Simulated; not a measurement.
# MgAlGe2Ba, PBE: a self-consistent calculation at fixed positions

Program: an electronic-structure code (development build), plane waves with its own PAW datasets. The cell is a crystal's, with a point defect. It was generated, and needn't be a real material.

## Input

Lengths are in Å, energies in eV and positions fractional. Keys for the starting density, mixing and convergence are left out.

```yaml
crystal:
  lattice:
    - [0.012879, 4.861326, 0.089352]
    - [4.678895, 0.012879, -0.043507]
    - [2.398664, 2.328713, -5.707429]
  atoms:
    - { symbol: Mg, position: [0.7042, 0.26075, 0.532433] }
    - { symbol: Al, position: [0.247326, 0.755412, 0.5115] }
    - { symbol: Ge, position: [0.390654, 0.390311, 0.216031] }
    - { symbol: Ge, position: [0.581918, 0.620555, 0.815431] }
    - { symbol: Ba, position: [0.990395, 0.010058, 0.019006] }
kpoints:
  mp_grid: { grid: [4, 4, 3], shift: [0.0, 0.5, 0.0] }
magnetization:
  spin_polarized: false
scf:
  occupations: { method: fermi_dirac }
  lower_state_search: "off"
hamiltonian:
  pseudopotentials: { kind: paw }
  xc: pbe
basis:
  ecutwfc: 420
```

## Result

- Free energy: -17002.2055 eV per cell, -3400.4411 eV per atom (its zero depends on the PAW datasets)
- Energy extrapolated to zero smearing: -17002.1680 eV per cell
- Valence electrons: 51
- k-points at the start of the run: 24
- Spin: not polarised

Electrons near each atom are the smooth valence density's integral over a sphere (radii in Å: Mg 1.40, Al 1.40, Ge 1.40, Ba 1.40). The spheres may overlap, only waves up to 11 Å⁻¹ are summed, and the values aren't ionic charges.

| Atom | Electrons |
|---|---|
| Mg 1 | 8.81 |
| Al 2 | 1.76 |
| Ge 3 | 12.96 |
| Ge 4 | 12.97 |
| Ba 5 | 7.38 |

Long-wave Fourier components of the smooth valence density, as its integral over the cell times exp(-iG·r), in electrons:

| h k l | d, Å | Re | Im |
|---|---|---|---|
| 0 0 1 | 5.727 | 4.13 | 0.34 |
| 1 0 0 | 4.534 | -15.6 | 5.19 |
| 1 0 1 | 4.414 | -11.8 | -6.91 |
| 0 1 1 | 4.359 | -12.0 | 8.11 |
| 0 1 0 | 4.303 | -12.1 | -6.55 |
| 1 1 1 | 3.380 | 16.5 | -1.54 |
| 1 -1 0 | 3.360 | 16.7 | 0.33 |
| 1 0 -1 | 3.058 | 12.3 | -4.08 |
| 0 1 2 | 2.985 | 4.26 | -7.79 |
| 1 -1 -1 | 2.949 | 17.4 | 6.33 |
| 1 0 2 | 2.949 | 10.5 | 5.19 |
| 0 1 -1 | 2.931 | 9.99 | 7.17 |
| 1 1 0 | 2.927 | 15.1 | 1.78 |
| 1 1 2 | 2.895 | 17.2 | -3.12 |

This state isn't known to be the ground state.
